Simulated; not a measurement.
# SC4O4, PBE: a self-consistent calculation at fixed positions

Program: an electronic-structure code (development build), plane waves with its own PAW datasets. The system is an isolated atom, molecule or cluster in a periodic box.

## Input

Lengths are in Å, energies in eV and positions fractional. Keys for the starting density, mixing and convergence are left out.

```yaml
crystal:
  lattice:
    - [10.459391, 0.0, 0.0]
    - [0.0, 10.459391, 0.0]
    - [0.0, 0.0, 10.459391]
  atoms:
    - { symbol: S, position: [0.5, 0.5, 0.5] }
    - { symbol: C, position: [0.596578815, 0.596578815, 0.596578815] }
    - { symbol: O, position: [0.660057925, 0.660057925, 0.660057925] }
    - { symbol: C, position: [0.596578815, 0.403421185, 0.403421185] }
    - { symbol: O, position: [0.660057925, 0.339942075, 0.339942075] }
    - { symbol: C, position: [0.403421185, 0.596578815, 0.403421185] }
    - { symbol: O, position: [0.339942075, 0.660057925, 0.339942075] }
    - { symbol: C, position: [0.403421185, 0.403421185, 0.596578815] }
    - { symbol: O, position: [0.339942075, 0.339942075, 0.660057925] }
kpoints:
  mp_grid: { grid: [1, 1, 1], shift: [0.0, 0.0, 0.0] }
magnetization:
  spin_polarized: false
scf:
  occupations: { method: gaussian, width: 0.0215 }
  lower_state_search: "off"
hamiltonian:
  pseudopotentials: { kind: paw }
  xc: pbe
basis:
  ecutwfc: 420
```

## Result

- Free energy: -4158.8585 eV per cell, -462.0954 eV per atom (its zero depends on the PAW datasets)
- Energy extrapolated to zero smearing: -4158.8585 eV per cell
- Valence electrons: 46
- k-points at the start of the run: 1
- Spin: not polarised

Electrons near each atom are the smooth valence density's integral over a sphere (radii in Å: S 1.32, C 1.06, O 0.95). The spheres may overlap, only waves up to 11 Å⁻¹ are summed, and the values aren't ionic charges.

| Atom | Electrons |
|---|---|
| S 1 | 6.72 |
| C 2 | 5.00 |
| O 3 | 5.97 |
| C 4 | 5.00 |
| O 5 | 5.97 |
| C 6 | 5.00 |
| O 7 | 5.97 |
| C 8 | 5.00 |
| O 9 | 5.97 |

Long-wave Fourier components of the smooth valence density, as its integral over the cell times exp(-iG·r), in electrons:

| h k l | d, Å | Re | Im |
|---|---|---|---|
| 0 0 1 | 10.459 | -30.4 | 0.00 |
| 0 1 0 | 10.459 | -30.4 | 0.00 |
| 1 0 0 | 10.459 | -30.4 | 0.00 |
| 0 1 1 | 7.396 | 21.3 | 0.00 |
| 0 1 -1 | 7.396 | 21.3 | 0.00 |
| 1 0 1 | 7.396 | 21.3 | 0.00 |
| 1 0 -1 | 7.396 | 21.3 | 0.00 |
| 1 1 0 | 7.396 | 21.3 | 0.00 |
| 1 -1 0 | 7.396 | 21.3 | 0.00 |
| 1 1 1 | 6.039 | -15.7 | -16.0 |
| 1 1 -1 | 6.039 | -15.7 | 16.0 |
| 1 -1 1 | 6.039 | -15.7 | 16.0 |
| 1 -1 -1 | 6.039 | -15.7 | -16.0 |
| 0 0 2 | 5.230 | -0.39 | 0.00 |

This state isn't known to be the ground state.
